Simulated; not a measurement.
# Ba2O6NaOs, r2SCAN: a self-consistent calculation at fixed positions

Program: an electronic-structure code (development build), plane waves with its own PAW datasets. The cell matches entry 1535159 of the Crystallography Open Database, at 1.038 times its volume per atom.

## Input

Lengths are in Å, energies in eV and positions fractional. Keys for the starting density, mixing and convergence are left out.

```yaml
crystal:
  lattice:
    - [0.0, 4.194905, 4.194905]
    - [4.194905, 0.0, 4.194905]
    - [4.194905, 4.194905, 0.0]
  atoms:
    - { symbol: Ba, position: [0.25, 0.25, 0.25] }
    - { symbol: Ba, position: [0.75, 0.75, 0.75] }
    - { symbol: O, position: [0.7744, 0.2256, 0.2256] }
    - { symbol: O, position: [0.2256, 0.7744, 0.2256] }
    - { symbol: O, position: [0.2256, 0.7744, 0.7744] }
    - { symbol: O, position: [0.7744, 0.2256, 0.7744] }
    - { symbol: O, position: [0.2256, 0.2256, 0.7744] }
    - { symbol: O, position: [0.7744, 0.7744, 0.2256] }
    - { symbol: Na, position: [0.5, 0.5, 0.5] }
    - { symbol: Os, position: [0.0, 0.0, 0.0] }
kpoints:
  mp_grid: { grid: [4, 4, 4], shift: [0.0, 0.0, 0.0] }
magnetization:
  spin_polarized: false
scf:
  occupations: { method: fermi_dirac }
  lower_state_search: "off"
hamiltonian:
  pseudopotentials: { kind: paw }
  xc: r2scan
basis:
  ecutwfc: 500
```

## Result

- Free energy: -28233.1126 eV per cell, -2823.3113 eV per atom (its zero depends on the PAW datasets)
- Energy extrapolated to zero smearing: -28233.0290 eV per cell
- Valence electrons: 81
- k-points at the start of the run: 8
- Spin: not polarised

Electrons near each atom are the smooth valence density's integral over a sphere (radii in Å: Ba 1.40, O 0.95, Na 1.40, Os 1.40). The spheres may overlap, only waves up to 11 Å⁻¹ are summed, and the values aren't ionic charges.

| Atom | Electrons |
|---|---|
| Ba 1 | 7.32 |
| Ba 2 | 7.32 |
| O 3 | 5.71 |
| O 4 | 5.71 |
| O 5 | 5.71 |
| O 6 | 5.71 |
| O 7 | 5.71 |
| O 8 | 5.71 |
| Na 9 | 8.57 |
| Os 10 | 16.05 |

Long-wave Fourier components of the smooth valence density, as its integral over the cell times exp(-iG·r), in electrons:

| h k l | d, Å | Re | Im |
|---|---|---|---|
| 0 0 1 | 4.844 | 9.44 | 0.00 |
| 0 1 0 | 4.844 | 9.44 | 0.00 |
| 1 0 0 | 4.844 | 9.44 | 0.00 |
| 1 1 1 | 4.844 | 9.44 | 0.00 |
| 0 1 1 | 4.195 | 19.0 | 0.00 |
| 1 0 1 | 4.195 | 19.0 | 0.00 |
| 1 1 0 | 4.195 | 19.0 | 0.00 |
| 0 1 -1 | 2.966 | 13.8 | 0.00 |
| 1 0 -1 | 2.966 | 13.8 | 0.00 |
| 1 1 2 | 2.966 | 13.8 | 0.00 |
| 1 2 1 | 2.966 | 13.8 | 0.00 |
| 1 -1 0 | 2.966 | 13.8 | 0.00 |
| 2 1 1 | 2.966 | 13.8 | 0.00 |
| 0 1 2 | 2.530 | -0.06 | 0.00 |

This state isn't known to be the ground state.
